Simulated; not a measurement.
# Ti4Si8Rh4, PBE: a self-consistent calculation at fixed positions

Program: an electronic-structure code (development build), plane waves with its own PAW datasets. The cell is a known structure type with other elements put in, then strained and with its atoms displaced. It was generated, and needn't be a real material.

## Input

Lengths are in Å, energies in eV and positions fractional. Keys for the starting density, mixing and convergence are left out.

```yaml
crystal:
  lattice:
    - [6.15255, -0.048001, 0.100505]
    - [-0.030706, 3.900805, -0.051984]
    - [0.15202, -0.122914, 9.417991]
  atoms:
    - { symbol: Ti, position: [0.236323, 0.234913, 0.312035] }
    - { symbol: Ti, position: [0.257368, 0.737582, 0.816673] }
    - { symbol: Ti, position: [0.747473, 0.230822, 0.172557] }
    - { symbol: Ti, position: [0.755569, 0.763725, 0.683005] }
    - { symbol: Si, position: [0.227323, 0.241483, 0.022003] }
    - { symbol: Si, position: [0.275997, 0.748769, 0.53139] }
    - { symbol: Si, position: [0.72254, 0.25806, 0.473468] }
    - { symbol: Si, position: [0.767367, 0.766347, 0.97579] }
    - { symbol: Rh, position: [0.581231, 0.257847, 0.901682] }
    - { symbol: Rh, position: [0.916452, 0.74374, 0.393254] }
    - { symbol: Rh, position: [0.068363, 0.259845, 0.604268] }
    - { symbol: Rh, position: [0.41609, 0.759407, 0.100302] }
    - { symbol: Si, position: [0.955922, 0.251451, 0.831635] }
    - { symbol: Si, position: [0.543601, 0.739088, 0.336912] }
    - { symbol: Si, position: [0.46003, 0.262298, 0.661253] }
    - { symbol: Si, position: [0.043523, 0.749681, 0.158432] }
kpoints:
  mp_grid: { grid: [3, 5, 2], shift: [0.0, 0.0, 0.0] }
magnetization:
  spin_polarized: false
scf:
  occupations: { method: fermi_dirac }
  lower_state_search: "off"
hamiltonian:
  pseudopotentials: { kind: paw }
  xc: pbe
basis:
  ecutwfc: 420
```

## Result

- Free energy: -40707.9898 eV per cell, -2544.2494 eV per atom (its zero depends on the PAW datasets)
- Energy extrapolated to zero smearing: -40707.8351 eV per cell
- Valence electrons: 148
- k-points at the start of the run: 16
- Spin: not polarised

Electrons near each atom are the smooth valence density's integral over a sphere (radii in Å: Ti 1.40, Si 1.40, Rh 1.40). The spheres may overlap, only waves up to 11 Å⁻¹ are summed, and the values aren't ionic charges.

| Atom | Electrons |
|---|---|
| Ti 1 | 10.91 |
| Ti 2 | 10.97 |
| Ti 3 | 10.98 |
| Ti 4 | 10.97 |
| Si 5 | 3.87 |
| Si 6 | 3.75 |
| Si 7 | 3.85 |
| Si 8 | 3.91 |
| Rh 9 | 16.78 |
| Rh 10 | 16.73 |
| Rh 11 | 16.76 |
| Rh 12 | 16.79 |
| Si 13 | 3.96 |
| Si 14 | 3.80 |
| Si 15 | 3.81 |
| Si 16 | 3.93 |

Long-wave Fourier components of the smooth valence density, as its integral over the cell times exp(-iG·r), in electrons:

| h k l | d, Å | Re | Im |
|---|---|---|---|
| 0 0 1 | 9.412 | 1.72 | 0.08 |
| 1 0 0 | 6.150 | 0.93 | 1.20 |
| 1 0 1 | 5.226 | -34.9 | -1.17 |
| 1 0 -1 | 5.074 | -33.8 | -0.38 |
| 0 0 2 | 4.706 | -4.73 | -1.47 |
| 0 1 0 | 3.900 | 0.67 | 0.06 |
| 1 0 2 | 3.797 | -3.31 | 0.98 |
| 1 0 -2 | 3.680 | -1.00 | 1.82 |
| 0 1 -1 | 3.636 | -2.70 | 1.92 |
| 0 1 1 | 3.570 | 4.92 | -3.13 |
| 1 -1 0 | 3.316 | -1.73 | 2.04 |
| 1 1 0 | 3.271 | 0.09 | -0.09 |
| 1 -1 1 | 3.167 | -26.8 | -0.82 |
| 0 0 3 | 3.137 | 2.02 | -0.56 |

This state isn't known to be the ground state.
